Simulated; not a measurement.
# Zn3Bi2, PBE: a self-consistent calculation at fixed positions

Program: an electronic-structure code (development build), plane waves with its own PAW datasets. The cell is a known structure type with other elements put in, then strained and with its atoms displaced. It was generated, and needn't be a real material.

## Input

Lengths are in Å, energies in eV and positions fractional. Keys for the starting density, mixing and convergence are left out.

```yaml
crystal:
  lattice:
    - [2.408742, 4.003973, 0.025597]
    - [-2.495731, 4.054196, 0.144909]
    - [-0.188609, 0.155616, 7.490584]
  atoms:
    - { symbol: Zn, position: [0.005136, 0.99875, 0.990463] }
    - { symbol: Bi, position: [0.327397, 0.344308, 0.23406] }
    - { symbol: Bi, position: [0.671393, 0.661861, 0.758412] }
    - { symbol: Zn, position: [0.321629, 0.34408, 0.637123] }
    - { symbol: Zn, position: [0.673772, 0.672816, 0.365221] }
kpoints:
  mp_grid: { grid: [4, 4, 3], shift: [0.0, 0.0, 0.5] }
magnetization:
  spin_polarized: false
scf:
  occupations: { method: fermi_dirac }
  lower_state_search: "off"
hamiltonian:
  pseudopotentials: { kind: paw }
  xc: pbe
basis:
  ecutwfc: 420
```

## Result

- Free energy: -34748.8872 eV per cell, -6949.7774 eV per atom (its zero depends on the PAW datasets)
- Energy extrapolated to zero smearing: -34748.8367 eV per cell
- Valence electrons: 66
- k-points at the start of the run: 26
- Spin: not polarised

Electrons near each atom are the smooth valence density's integral over a sphere (radii in Å: Zn 1.40, Bi 1.40). The spheres may overlap, only waves up to 11 Å⁻¹ are summed, and the values aren't ionic charges.

| Atom | Electrons |
|---|---|
| Zn 1 | 10.83 |
| Bi 2 | 12.77 |
| Bi 3 | 12.79 |
| Zn 4 | 11.00 |
| Zn 5 | 10.99 |

Long-wave Fourier components of the smooth valence density, as its integral over the cell times exp(-iG·r), in electrons:

| h k l | d, Å | Re | Im |
|---|---|---|---|
| 0 0 1 | 7.479 | -1.49 | 0.82 |
| 0 1 0 | 4.222 | -11.7 | 0.84 |
| 1 0 0 | 4.150 | -8.83 | -0.47 |
| 1 1 0 | 4.026 | -10.7 | 0.32 |
| 0 1 1 | 3.781 | 10.7 | -0.56 |
| 0 0 2 | 3.740 | -12.3 | 0.25 |
| 1 0 -1 | 3.660 | 18.2 | -1.32 |
| 1 1 1 | 3.607 | 19.6 | 0.69 |
| 1 0 1 | 3.598 | 9.82 | -0.09 |
| 0 1 -1 | 3.580 | 18.3 | -0.85 |
| 1 1 -1 | 3.486 | 10.4 | -0.67 |
| 0 1 2 | 2.892 | 1.53 | 2.09 |
| 1 0 -2 | 2.806 | 32.0 | -1.16 |
| 1 1 2 | 2.798 | 31.6 | 0.27 |

This state isn't known to be the ground state.
